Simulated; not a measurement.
# Tm2Cs2Se6Zn2, a composed functional: a self-consistent calculation at fixed positions

Program: an electronic-structure code (development build), plane waves with its own PAW datasets. The cell matches entry 4317675 of the Crystallography Open Database, at 1.035 times its volume per atom.

## Input

Lengths are in Å, energies in eV and positions fractional. Keys for the starting density, mixing and convergence are left out.

```yaml
crystal:
  lattice:
    - [2.07566128, 8.00373777, 0.0]
    - [2.07566128, -8.00373777, 0.0]
    - [0.0, 0.0, -10.94274062]
  atoms:
    - { symbol: Tm, position: [0.0, 0.0, 0.0] }
    - { symbol: Tm, position: [0.0, 0.0, 0.5] }
    - { symbol: Cs, position: [0.7413, 0.2587, 0.75] }
    - { symbol: Cs, position: [0.2587, 0.7413, 0.25] }
    - { symbol: Se, position: [0.38229, 0.61771, 0.94409] }
    - { symbol: Se, position: [0.61771, 0.38229, 0.44409] }
    - { symbol: Se, position: [0.61771, 0.38229, 0.05591] }
    - { symbol: Se, position: [0.38229, 0.61771, 0.55591] }
    - { symbol: Se, position: [0.05456, 0.94544, 0.75] }
    - { symbol: Se, position: [0.94544, 0.05456, 0.25] }
    - { symbol: Zn, position: [0.45985, 0.54015, 0.75] }
    - { symbol: Zn, position: [0.54015, 0.45985, 0.25] }
kpoints:
  mp_grid: { grid: [5, 5, 2], shift: [0.5, 0.5, 0.0] }
magnetization:
  spin_polarized: false
scf:
  occupations: { method: fermi_dirac }
  lower_state_search: standard
hamiltonian:
  pseudopotentials: { kind: paw }
  xc: { exchange: r2scan, correlation: pbesol }
basis:
  ecutwfc: 500
```

## Result

- Free energy: -76843.3535 eV per cell, -6403.6128 eV per atom (its zero depends on the PAW datasets)
- Energy extrapolated to zero smearing: -76843.0241 eV per cell
- Valence electrons: 184
- k-points at the start of the run: 18
- Spin: not polarised

Electrons near each atom are the smooth valence density's integral over a sphere (radii in Å: Tm 1.40, Cs 1.40, Se 1.40, Zn 1.40). The spheres may overlap, only waves up to 11 Å⁻¹ are summed, and the values aren't ionic charges.

| Atom | Electrons |
|---|---|
| Tm 1 | 20.70 |
| Tm 2 | 20.70 |
| Cs 3 | 6.69 |
| Cs 4 | 6.69 |
| Se 5 | 15.11 |
| Se 6 | 15.11 |
| Se 7 | 15.11 |
| Se 8 | 15.11 |
| Se 9 | 15.16 |
| Se 10 | 15.16 |
| Zn 11 | 11.24 |
| Zn 12 | 11.24 |

Long-wave Fourier components of the smooth valence density, as its integral over the cell times exp(-iG·r), in electrons:

| h k l | d, Å | Re | Im |
|---|---|---|---|
| 1 -1 0 | 8.004 | 76.5 | 0.00 |
| 1 -1 1 | 6.460 | -10.6 | 0.00 |
| 1 -1 -1 | 6.460 | 10.6 | 0.00 |
| 0 0 2 | 5.471 | 21.5 | 0.00 |
| 1 -1 2 | 4.517 | 13.6 | 0.00 |
| 1 -1 -2 | 4.517 | 13.6 | 0.00 |
| 0 1 0 | 4.018 | 3.21 | 0.00 |
| 1 0 0 | 4.018 | 3.21 | 0.00 |
| 2 -2 0 | 4.002 | 9.88 | 0.00 |
| 0 1 1 | 3.772 | -15.9 | 0.00 |
| 0 1 -1 | 3.772 | 15.9 | 0.00 |
| 1 0 1 | 3.772 | 15.9 | 0.00 |
| 1 0 -1 | 3.772 | -15.9 | 0.00 |
| 2 -2 1 | 3.758 | 3.60 | 0.00 |

This state isn't known to be the ground state.
